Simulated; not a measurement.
# La2Ni2O6, a composed functional: a self-consistent calculation at fixed positions

Program: an electronic-structure code (development build), plane waves with its own PAW datasets. The cell is strained, with displaced atoms. It was generated, and needn't be a real material.

## Input

Lengths are in Å, energies in eV and positions fractional. Keys for the starting density, mixing and convergence are left out.

```yaml
crystal:
  lattice:
    - [2.811068, 1.631445, 4.481703]
    - [-2.800537, 1.614107, 4.481379]
    - [-0.00975, -3.210566, 4.468967]
  atoms:
    - { symbol: La, position: [0.256361, 0.25655, 0.230102] }
    - { symbol: La, position: [0.745918, 0.755163, 0.738679] }
    - { symbol: Ni, position: [0.987961, 0.001857, 0.00549] }
    - { symbol: Ni, position: [0.485035, 0.496398, 0.523579] }
    - { symbol: O, position: [0.79468, 0.71673, 0.245526] }
    - { symbol: O, position: [0.245016, 0.79776, 0.697728] }
    - { symbol: O, position: [0.721446, 0.240185, 0.814348] }
    - { symbol: O, position: [0.198934, 0.294289, 0.75935] }
    - { symbol: O, position: [0.75649, 0.196607, 0.281138] }
    - { symbol: O, position: [0.278814, 0.761361, 0.204984] }
kpoints:
  mp_grid: { grid: [2, 2, 2], shift: [0, 0, 0] }
magnetization:
  spin_polarized: false
scf:
  occupations: { method: fermi_dirac }
hamiltonian:
  pseudopotentials: { kind: paw }
  xc:
    exchange: pbe
    correlation: pbe
    exx: [{ coeff: 0.344, omega: 0.569 }, { coeff: 0.074 }]
total_charge: 2
basis:
  ecutwfc: 420
```

## Result

The hybrid ran on the mesh above. Its free energy and density were then corrected to a 4×4×4 mesh, by adding the change that a PBE run showed between the two meshes.

- Free energy: -27615.7181 eV per cell, -2761.5718 eV per atom (its zero depends on the PAW datasets)
- Valence electrons: 92
- k-points at the start of the run: 8
- Spin: not polarised

Electrons near each atom are the smooth valence density's integral over a sphere (radii in Å: La 1.40, Ni 1.38, O 0.95). The spheres may overlap, only waves up to 11 Å⁻¹ are summed, and the values aren't ionic charges.

| Atom | Electrons |
|---|---|
| La 1 | 7.89 |
| La 2 | 7.89 |
| Ni 3 | 18.41 |
| Ni 4 | 17.61 |
| O 5 | 5.56 |
| O 6 | 5.57 |
| O 7 | 5.63 |
| O 8 | 5.59 |
| O 9 | 5.59 |
| O 10 | 5.54 |

Long-wave Fourier components of the smooth valence density, as its integral over the cell times exp(-iG·r), in electrons:

| h k l | d, Å | Re | Im |
|---|---|---|---|
| 1 0 0 | 4.579 | 1.23 | -0.21 |
| 0 1 0 | 4.557 | 1.41 | -0.39 |
| 0 0 1 | 4.540 | 1.82 | 1.35 |
| 1 1 1 | 4.477 | 1.51 | 0.89 |
| 0 1 1 | 3.936 | 27.3 | -5.28 |
| 1 1 0 | 3.933 | 27.4 | 3.41 |
| 1 0 1 | 3.922 | 27.5 | 0.05 |
| 1 -1 0 | 2.806 | 23.5 | 2.83 |
| 1 0 -1 | 2.802 | 23.2 | 4.58 |
| 0 1 -1 | 2.787 | 23.3 | 0.94 |
| 2 1 1 | 2.767 | 24.2 | 3.78 |
| 1 2 1 | 2.762 | 24.6 | -0.61 |
| 1 1 2 | 2.751 | 24.7 | -1.93 |
| 1 -1 -1 | 2.393 | 0.59 | -1.04 |

This state isn't known to be the ground state.
